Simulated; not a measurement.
# Fe4C4O12, PBE: a self-consistent calculation at fixed positions

Program: an electronic-structure code (development build), plane waves with its own PAW datasets. The cell matches entry 9016599 of the Crystallography Open Database, at 0.993 times its volume per atom.

## Input

Lengths are in Å, energies in eV and positions fractional. Keys for the starting density, mixing and convergence are left out.

```yaml
crystal:
  lattice:
    - [0.0, 2.63483627, 9.50305875]
    - [4.56366594, 0.0, 0.0]
    - [0.0, -2.63483627, 4.75152937]
  atoms:
    - { symbol: Fe, position: [0.0, 0.0, 0.0], spin: 4.0 }
    - { symbol: Fe, position: [0.5, 0.5, 0.0], spin: 4.0 }
    - { symbol: Fe, position: [0.0, 0.5, 0.5], spin: -4.0 }
    - { symbol: Fe, position: [0.5, 0.0, 0.5], spin: -4.0 }
    - { symbol: C, position: [0.25, 0.0, 0.25], spin: 0.0 }
    - { symbol: C, position: [0.75, 0.5, 0.25], spin: 0.0 }
    - { symbol: C, position: [0.25, 0.5, 0.75], spin: 0.0 }
    - { symbol: C, position: [0.75, 0.0, 0.75], spin: 0.0 }
    - { symbol: O, position: [0.25, 0.2777, 0.25], spin: 0.0 }
    - { symbol: O, position: [0.75, 0.7777, 0.25], spin: 0.0 }
    - { symbol: O, position: [0.38885, 0.86115, 0.9723], spin: 0.0 }
    - { symbol: O, position: [0.88885, 0.36115, 0.9723], spin: 0.0 }
    - { symbol: O, position: [0.11115, 0.86115, 0.5277], spin: 0.0 }
    - { symbol: O, position: [0.61115, 0.36115, 0.5277], spin: 0.0 }
    - { symbol: O, position: [0.25, 0.2223, 0.75], spin: 0.0 }
    - { symbol: O, position: [0.75, 0.7223, 0.75], spin: 0.0 }
    - { symbol: O, position: [0.11115, 0.63885, 0.0277], spin: 0.0 }
    - { symbol: O, position: [0.61115, 0.13885, 0.0277], spin: 0.0 }
    - { symbol: O, position: [0.38885, 0.63885, 0.4723], spin: 0.0 }
    - { symbol: O, position: [0.88885, 0.13885, 0.4723], spin: 0.0 }
kpoints:
  mp_grid: { grid: [3, 4, 5], shift: [0.0, 0.0, 0.5] }
magnetization:
  spin_polarized: true
scf:
  occupations: { method: fermi_dirac }
hamiltonian:
  pseudopotentials: { kind: paw }
  xc: pbe
basis:
  ecutwfc: 420
```

## Result

- Free energy: -25727.2073 eV per cell, -1286.3604 eV per atom (its zero depends on the PAW datasets)
- Energy extrapolated to zero smearing: -25726.9215 eV per cell
- Valence electrons: 152
- k-points at the start of the run: 31
- Spin: collinear
- Total spin moment of the cell: about 0.0 μB

Electrons near each atom are the smooth valence density's integral over a sphere (radii in Å: Fe 1.40, C 1.06, O 0.95). The spheres may overlap, only waves up to 11 Å⁻¹ are summed, and the values aren't ionic charges. The spin moments are the program's own, from other spheres that don't overlap.

| Atom | Electrons | Spin moment, μB |
|---|---|---|
| Fe 1 | 15.82 | 3.21 |
| Fe 2 | 15.82 | 3.21 |
| Fe 3 | 15.82 | -3.21 |
| Fe 4 | 15.82 | -3.21 |
| C 5 | 6.21 | 0.00 |
| C 6 | 6.21 | 0.00 |
| C 7 | 6.21 | 0.00 |
| C 8 | 6.21 | 0.00 |
| O 9 | 6.05 | 0.00 |
| O 10 | 6.05 | 0.00 |
| O 11 | 6.05 | 0.00 |
| O 12 | 6.05 | 0.00 |
| O 13 | 6.05 | 0.00 |
| O 14 | 6.05 | 0.00 |
| O 15 | 6.05 | 0.00 |
| O 16 | 6.05 | 0.00 |
| O 17 | 6.05 | 0.00 |
| O 18 | 6.05 | 0.00 |
| O 19 | 6.05 | 0.00 |
| O 20 | 6.05 | 0.00 |

Long-wave Fourier components of the smooth valence density, as its integral over the cell times exp(-iG·r), in electrons:

| h k l | d, Å | Re | Im |
|---|---|---|---|
| 2 0 0 | 3.456 | 26.8 | 0.00 |
| 1 1 1 | 3.456 | 26.8 | 0.00 |
| 1 -1 1 | 3.456 | 26.8 | 0.00 |
| 2 0 2 | 2.647 | 59.8 | 0.00 |
| 3 1 1 | 2.647 | 59.8 | 0.00 |
| 3 -1 1 | 2.647 | 59.8 | 0.00 |
| 4 0 2 | 2.376 | -11.4 | 0.00 |
| 1 1 -1 | 2.282 | 25.0 | 0.00 |
| 1 -1 -1 | 2.282 | 25.0 | 0.00 |
| 0 2 0 | 2.282 | 25.0 | 0.00 |
| 3 1 0 | 2.057 | 29.2 | 0.00 |
| 3 -1 0 | 2.057 | -29.2 | 0.00 |
| 1 1 2 | 2.057 | 29.2 | 0.00 |
| 1 -1 2 | 2.057 | -29.2 | 0.00 |

This state isn't known to be the ground state.
